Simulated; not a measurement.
# KZn4Au3, PBE: a self-consistent calculation at fixed positions

Program: an electronic-structure code (development build), plane waves with its own PAW datasets. The cell is a known structure type with other elements put in, then strained and with its atoms displaced. It was generated, and needn't be a real material.

## Input

Lengths are in Å, energies in eV and positions fractional. Keys for the starting density, mixing and convergence are left out.

```yaml
crystal:
  lattice:
    - [4.184521, -0.015547, -0.021768]
    - [-2.105724, 3.554338, -0.080525]
    - [-0.052339, -2.661676, 11.546141]
  atoms:
    - { symbol: K, position: [0.48521, 0.012167, 0.490382] }
    - { symbol: Zn, position: [0.329261, 0.624108, 0.908374] }
    - { symbol: Zn, position: [0.717372, 0.428599, 0.09776] }
    - { symbol: Zn, position: [0.085737, 0.129236, 0.254666] }
    - { symbol: Zn, position: [0.891302, 0.823666, 0.735283] }
    - { symbol: Au, position: [0.29464, 0.445743, 0.692069] }
    - { symbol: Au, position: [0.720417, 0.479866, 0.285302] }
    - { symbol: Au, position: [0.991102, 0.018489, 0.999507] }
kpoints:
  mp_grid: { grid: [5, 5, 2], shift: [0.5, 0.5, 0.0] }
magnetization:
  spin_polarized: false
scf:
  occupations: { method: fermi_dirac }
  lower_state_search: "off"
hamiltonian:
  pseudopotentials: { kind: paw }
  xc: pbe
basis:
  ecutwfc: 420
```

## Result

- Free energy: -54260.5978 eV per cell, -6782.5747 eV per atom (its zero depends on the PAW datasets)
- Energy extrapolated to zero smearing: -54260.5539 eV per cell
- Valence electrons: 114
- k-points at the start of the run: 26
- Spin: not polarised

Electrons near each atom are the smooth valence density's integral over a sphere (radii in Å: K 1.40, Zn 1.40, Au 1.40). The spheres may overlap, only waves up to 11 Å⁻¹ are summed, and the values aren't ionic charges.

| Atom | Electrons |
|---|---|
| K 1 | 7.89 |
| Zn 2 | 11.34 |
| Zn 3 | 11.66 |
| Zn 4 | 11.62 |
| Zn 5 | 11.73 |
| Au 6 | 18.13 |
| Au 7 | 18.21 |
| Au 8 | 17.95 |

Long-wave Fourier components of the smooth valence density, as its integral over the cell times exp(-iG·r), in electrons:

| h k l | d, Å | Re | Im |
|---|---|---|---|
| 0 0 1 | 11.473 | 17.1 | -1.62 |
| 0 0 2 | 5.737 | -16.7 | -4.57 |
| 0 0 3 | 3.824 | 28.5 | 4.18 |
| 1 -1 0 | 3.589 | 28.6 | -2.56 |
| 1 0 0 | 3.558 | 10.0 | 2.52 |
| 1 -1 1 | 3.550 | -15.9 | 8.98 |
| 0 1 -1 | 3.543 | 20.1 | 2.61 |
| 1 0 -1 | 3.540 | -8.92 | 5.92 |
| 0 1 0 | 3.435 | -10.9 | -3.98 |
| 0 1 -2 | 3.337 | 32.8 | -2.10 |
| 1 -1 -1 | 3.313 | 35.8 | -3.36 |
| 1 0 1 | 3.273 | 36.2 | 0.34 |
| 1 0 -2 | 3.231 | -7.88 | -0.91 |
| 1 -1 2 | 3.224 | -21.4 | 0.39 |

This state isn't known to be the ground state.
